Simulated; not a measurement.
# LiNiF6, r2SCAN: a self-consistent calculation at fixed positions

Program: an electronic-structure code (development build), plane waves with its own PAW datasets. The cell is a known structure type with other elements put in, at an estimated volume. It was generated, and needn't be a real material.

## Input

Lengths are in Å, energies in eV and positions fractional. Keys for the starting density, mixing and convergence are left out.

```yaml
crystal:
  lattice:
    - [3.301926, 1.90637, 2.071214]
    - [-3.301926, 1.90637, 2.071214]
    - [0.0, -3.812739, 2.071214]
  atoms:
    - { symbol: Li, position: [0.5, 0.5, 0.5] }
    - { symbol: Ni, position: [0.0, 0.0, 0.0] }
    - { symbol: F, position: [0.276, 0.916, 0.276] }
    - { symbol: F, position: [0.276, 0.276, 0.916] }
    - { symbol: F, position: [0.916, 0.276, 0.276] }
    - { symbol: F, position: [0.724, 0.084, 0.724] }
    - { symbol: F, position: [0.084, 0.724, 0.724] }
    - { symbol: F, position: [0.724, 0.724, 0.084] }
kpoints:
  mp_grid: { grid: [4, 4, 4], shift: [0.0, 0.0, 0.0] }
magnetization:
  spin_polarized: false
scf:
  occupations: { method: methfessel_paxton, width: 0.0958 }
  lower_state_search: "off"
hamiltonian:
  pseudopotentials: { kind: paw }
  xc: r2scan
basis:
  ecutwfc: 500
```

## Result

- Free energy: -10904.7207 eV per cell, -1363.0901 eV per atom (its zero depends on the PAW datasets)
- Energy extrapolated to zero smearing: -10904.7215 eV per cell
- Valence electrons: 63
- k-points at the start of the run: 13
- Spin: not polarised

Electrons near each atom are the smooth valence density's integral over a sphere (radii in Å: Li 1.40, Ni 1.38, F 0.96). The spheres may overlap, only waves up to 11 Å⁻¹ are summed, and the values aren't ionic charges.

| Atom | Electrons |
|---|---|
| Li 1 | 2.31 |
| Ni 2 | 21.79 |
| F 3 | 6.73 |
| F 4 | 6.73 |
| F 5 | 6.73 |
| F 6 | 6.73 |
| F 7 | 6.73 |
| F 8 | 6.73 |

Long-wave Fourier components of the smooth valence density, as its integral over the cell times exp(-iG·r), in electrons:

| h k l | d, Å | Re | Im |
|---|---|---|---|
| 0 0 1 | 4.208 | 19.6 | 0.00 |
| 0 1 0 | 4.208 | 19.6 | 0.00 |
| 1 0 0 | 4.208 | 19.6 | 0.00 |
| 0 1 -1 | 3.302 | 12.4 | 0.00 |
| 1 0 -1 | 3.302 | 12.4 | 0.00 |
| 1 -1 0 | 3.302 | 12.4 | 0.00 |
| 1 0 1 | 2.730 | 11.8 | 0.00 |
| 1 1 0 | 2.730 | 11.8 | 0.00 |
| 0 1 1 | 2.730 | 11.8 | 0.00 |
| 1 1 -1 | 2.598 | 21.2 | 0.00 |
| 1 -1 1 | 2.598 | 21.2 | 0.00 |
| 1 -1 -1 | 2.598 | 21.2 | 0.00 |
| 0 0 2 | 2.104 | 0.43 | 0.00 |
| 0 2 0 | 2.104 | 0.43 | 0.00 |

This state isn't known to be the ground state.
